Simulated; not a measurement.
# HgSb2O6, PBE: a self-consistent calculation at fixed positions

Program: an electronic-structure code (development build), plane waves with its own PAW datasets. The cell is a known structure type with other elements put in, then strained and with its atoms displaced. It was generated, and needn't be a real material.

## Input

Lengths are in Å, energies in eV and positions fractional. Keys for the starting density, mixing and convergence are left out.

```yaml
crystal:
  lattice:
    - [5.092475, 0.1978, -0.039226]
    - [-2.374937, 4.336426, 0.046684]
    - [-0.040319, 0.032129, 5.102163]
  atoms:
    - { symbol: Hg, position: [0.010317, 0.033631, 0.012068] }
    - { symbol: Sb, position: [0.350576, 0.67538, 0.484336] }
    - { symbol: Sb, position: [0.616878, 0.293205, 0.482944] }
    - { symbol: O, position: [0.33925, 0.969599, 0.302813] }
    - { symbol: O, position: [0.011633, 0.412017, 0.320388] }
    - { symbol: O, position: [0.620943, 0.610772, 0.304704] }
    - { symbol: O, position: [0.011686, 0.624041, 0.70125] }
    - { symbol: O, position: [0.616011, 0.99259, 0.679366] }
    - { symbol: O, position: [0.406884, 0.429724, 0.700936] }
kpoints:
  mp_grid: { grid: [4, 4, 4], shift: [0.5, 0.5, 0.0] }
magnetization:
  spin_polarized: false
scf:
  occupations: { method: fermi_dirac }
  lower_state_search: "off"
hamiltonian:
  pseudopotentials: { kind: paw }
  xc: pbe
basis:
  ecutwfc: 420
```

## Result

- Free energy: -30175.0031 eV per cell, -3352.7781 eV per atom (its zero depends on the PAW datasets)
- Energy extrapolated to zero smearing: -30175.0017 eV per cell
- Valence electrons: 86
- k-points at the start of the run: 32
- Spin: not polarised

Electrons near each atom are the smooth valence density's integral over a sphere (radii in Å: Hg 1.40, Sb 1.40, O 0.95). The spheres may overlap, only waves up to 11 Å⁻¹ are summed, and the values aren't ionic charges.

| Atom | Electrons |
|---|---|
| Hg 1 | 18.27 |
| Sb 2 | 15.94 |
| Sb 3 | 14.99 |
| O 4 | 6.04 |
| O 5 | 5.84 |
| O 6 | 6.00 |
| O 7 | 5.67 |
| O 8 | 5.99 |
| O 9 | 6.00 |

Long-wave Fourier components of the smooth valence density, as its integral over the cell times exp(-iG·r), in electrons:

| h k l | d, Å | Re | Im |
|---|---|---|---|
| 0 0 1 | 5.101 | -18.6 | -3.43 |
| 1 0 0 | 4.561 | -3.52 | -3.60 |
| 0 1 0 | 4.425 | 0.59 | -0.65 |
| 1 -1 0 | 4.266 | 0.38 | 2.14 |
| 1 0 -1 | 3.414 | 28.8 | 1.17 |
| 1 0 1 | 3.387 | 26.3 | -0.54 |
| 0 1 1 | 3.365 | 21.4 | -3.63 |
| 0 1 -1 | 3.321 | 21.8 | -2.26 |
| 1 -1 -1 | 3.305 | 25.5 | 1.41 |
| 1 -1 1 | 3.240 | 21.8 | 1.16 |
| 1 1 0 | 2.642 | 16.6 | -0.77 |
| 0 0 2 | 2.551 | 7.97 | 1.88 |
| 2 -1 0 | 2.540 | 12.5 | 2.86 |
| 1 -2 0 | 2.469 | 13.3 | 1.91 |

This state isn't known to be the ground state.
